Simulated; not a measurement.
# Te4In4Br4, RPBE: a self-consistent calculation at fixed positions

Program: an electronic-structure code (development build), plane waves with its own PAW datasets. The cell matches entry 1524712 of the Crystallography Open Database, at 0.993 times its volume per atom.

## Input

Lengths are in Å, energies in eV and positions fractional. Keys for the starting density, mixing and convergence are left out.

```yaml
crystal:
  lattice:
    - [7.332396, 0.0, 0.0]
    - [0.0, 7.558853, 0.0]
    - [3.475087, 0.0, 7.375214]
  atoms:
    - { symbol: Te, position: [0.7758, 0.1308, 0.4414] }
    - { symbol: Te, position: [0.7242, 0.6308, 0.0586] }
    - { symbol: Te, position: [0.2242, 0.8692, 0.5586] }
    - { symbol: Te, position: [0.2758, 0.3692, 0.9414] }
    - { symbol: In, position: [0.8575, 0.3006, 0.1181] }
    - { symbol: In, position: [0.6425, 0.8006, 0.3819] }
    - { symbol: In, position: [0.1425, 0.6994, 0.8819] }
    - { symbol: In, position: [0.3575, 0.1994, 0.6181] }
    - { symbol: Br, position: [0.767, 0.1026, 0.9163] }
    - { symbol: Br, position: [0.733, 0.6026, 0.5837] }
    - { symbol: Br, position: [0.233, 0.8974, 0.0837] }
    - { symbol: Br, position: [0.267, 0.3974, 0.4163] }
kpoints:
  mp_grid: { grid: [3, 3, 3], shift: [0.0, 0.0, 0.5] }
magnetization:
  spin_polarized: false
scf:
  occupations: { method: fermi_dirac }
  lower_state_search: "off"
hamiltonian:
  pseudopotentials: { kind: paw }
  xc: rpbe
basis:
  ecutwfc: 420
```

## Result

- Free energy: -61544.9305 eV per cell, -5128.7442 eV per atom (its zero depends on the PAW datasets)
- Energy extrapolated to zero smearing: -61544.9305 eV per cell
- Valence electrons: 144
- k-points at the start of the run: 10
- Spin: not polarised

Electrons near each atom are the smooth valence density's integral over a sphere (radii in Å: Te 1.40, In 1.40, Br 1.40). The spheres may overlap, only waves up to 11 Å⁻¹ are summed, and the values aren't ionic charges.

| Atom | Electrons |
|---|---|
| Te 1 | 14.14 |
| Te 2 | 14.14 |
| Te 3 | 14.14 |
| Te 4 | 14.14 |
| In 5 | 11.48 |
| In 6 | 11.48 |
| In 7 | 11.48 |
| In 8 | 11.48 |
| Br 9 | 6.10 |
| Br 10 | 6.10 |
| Br 11 | 6.10 |
| Br 12 | 6.10 |

Long-wave Fourier components of the smooth valence density, as the integral over the cell of the density times exp(-iG·r), in electrons:

| h k l | d, Å | Re | Im |
|---|---|---|---|
| 1 0 1 | 6.497 | 46.2 | 0.00 |
| 0 1 1 | 5.279 | -28.3 | 0.00 |
| 0 1 -1 | 5.279 | -28.3 | 0.00 |
| 1 1 0 | 4.986 | -0.62 | 0.00 |
| 1 -1 0 | 4.986 | -0.62 | 0.00 |
| 1 1 1 | 4.927 | -19.5 | 0.00 |
| 1 -1 1 | 4.927 | 19.5 | 0.00 |
| 1 0 -1 | 4.133 | -15.8 | 0.00 |
| 0 2 0 | 3.779 | -27.5 | 0.00 |
| 0 0 2 | 3.688 | 43.6 | 0.00 |
| 1 1 -1 | 3.626 | 12.8 | 0.00 |
| 1 -1 -1 | 3.626 | -12.8 | 0.00 |
| 1 1 2 | 3.560 | -34.7 | 0.00 |
| 1 -1 2 | 3.560 | -34.7 | 0.00 |

This state isn't known to be the ground state.
